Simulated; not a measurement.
# Tl4Se4, PBE with spin-orbit coupling: a self-consistent calculation at fixed positions

Program: an electronic-structure code (development build), plane waves with its own PAW datasets. The cell is a known structure type with other elements put in, at an estimated volume. It was generated, and needn't be a real material.

## Input

Lengths are in Å, energies in eV and positions fractional. Keys for the starting density, mixing and convergence are left out.

```yaml
crystal:
  lattice:
    - [-3.999588, 3.999588, 3.49309]
    - [3.999588, -3.999588, 3.49309]
    - [3.999588, 3.999588, -3.49309]
  atoms:
    - { symbol: Tl, position: [0.75, 0.25, 0.5] }
    - { symbol: Tl, position: [0.25, 0.75, 0.5] }
    - { symbol: Tl, position: [0.25, 0.25, 0.0] }
    - { symbol: Tl, position: [0.75, 0.75, 0.0] }
    - { symbol: Se, position: [0.679, 0.179, 0.858] }
    - { symbol: Se, position: [0.179, 0.321, 0.5] }
    - { symbol: Se, position: [0.321, 0.821, 0.142] }
    - { symbol: Se, position: [0.821, 0.679, 0.5] }
kpoints:
  mp_grid: { grid: [4, 4, 3], shift: [0.5, 0.5, 0.0] }
magnetization:
  noncollinear: true
  spin_orbit: true
scf:
  occupations: { method: fermi_dirac }
hamiltonian:
  pseudopotentials: { kind: paw_fr }
  xc: pbe
total_charge: 2
basis:
  ecutwfc: 420
```

## Result

- Free energy: -67813.9627 eV per cell, -8476.7453 eV per atom (its zero depends on the PAW datasets)
- Energy extrapolated to zero smearing: -67813.8703 eV per cell
- Valence electrons: 114
- k-points at the start of the run: 16
- Spin: spinor wavefunctions, with every site's spin moment under 0.01 μB

Electrons near each atom are the smooth valence density's integral over a sphere (radii in Å: Tl 1.40, Se 1.40). The spheres may overlap, only waves up to 11 Å⁻¹ are summed, and the values aren't ionic charges.

| Atom | Electrons |
|---|---|
| Tl 1 | 11.24 |
| Tl 2 | 11.24 |
| Tl 3 | 11.03 |
| Tl 4 | 11.03 |
| Se 5 | 14.73 |
| Se 6 | 14.73 |
| Se 7 | 14.73 |
| Se 8 | 14.73 |

Long-wave Fourier components of the smooth valence density, as its integral over the cell times exp(-iG·r), in electrons:

| h k l | d, Å | Re | Im |
|---|---|---|---|
| 0 0 1 | 5.656 | -10.5 | 0.00 |
| 1 -1 0 | 5.656 | -10.5 | 0.00 |
| 1 -1 1 | 4.000 | 3.56 | 0.00 |
| 1 -1 -1 | 4.000 | 3.56 | 0.00 |
| 1 1 -1 | 3.493 | 15.6 | 0.00 |
| 0 1 1 | 3.184 | 31.6 | 0.00 |
| 0 1 -2 | 3.184 | -31.6 | 0.00 |
| 1 0 1 | 3.184 | -31.6 | 0.00 |
| 1 0 -2 | 3.184 | 31.6 | 0.00 |
| 1 -2 0 | 3.184 | -31.6 | 0.00 |
| 1 -2 1 | 3.184 | 31.6 | 0.00 |
| 2 -1 0 | 3.184 | 31.6 | 0.00 |
| 2 -1 -1 | 3.184 | -31.6 | 0.00 |
| 0 2 -1 | 2.972 | -8.05 | 0.00 |

This state isn't known to be the ground state.
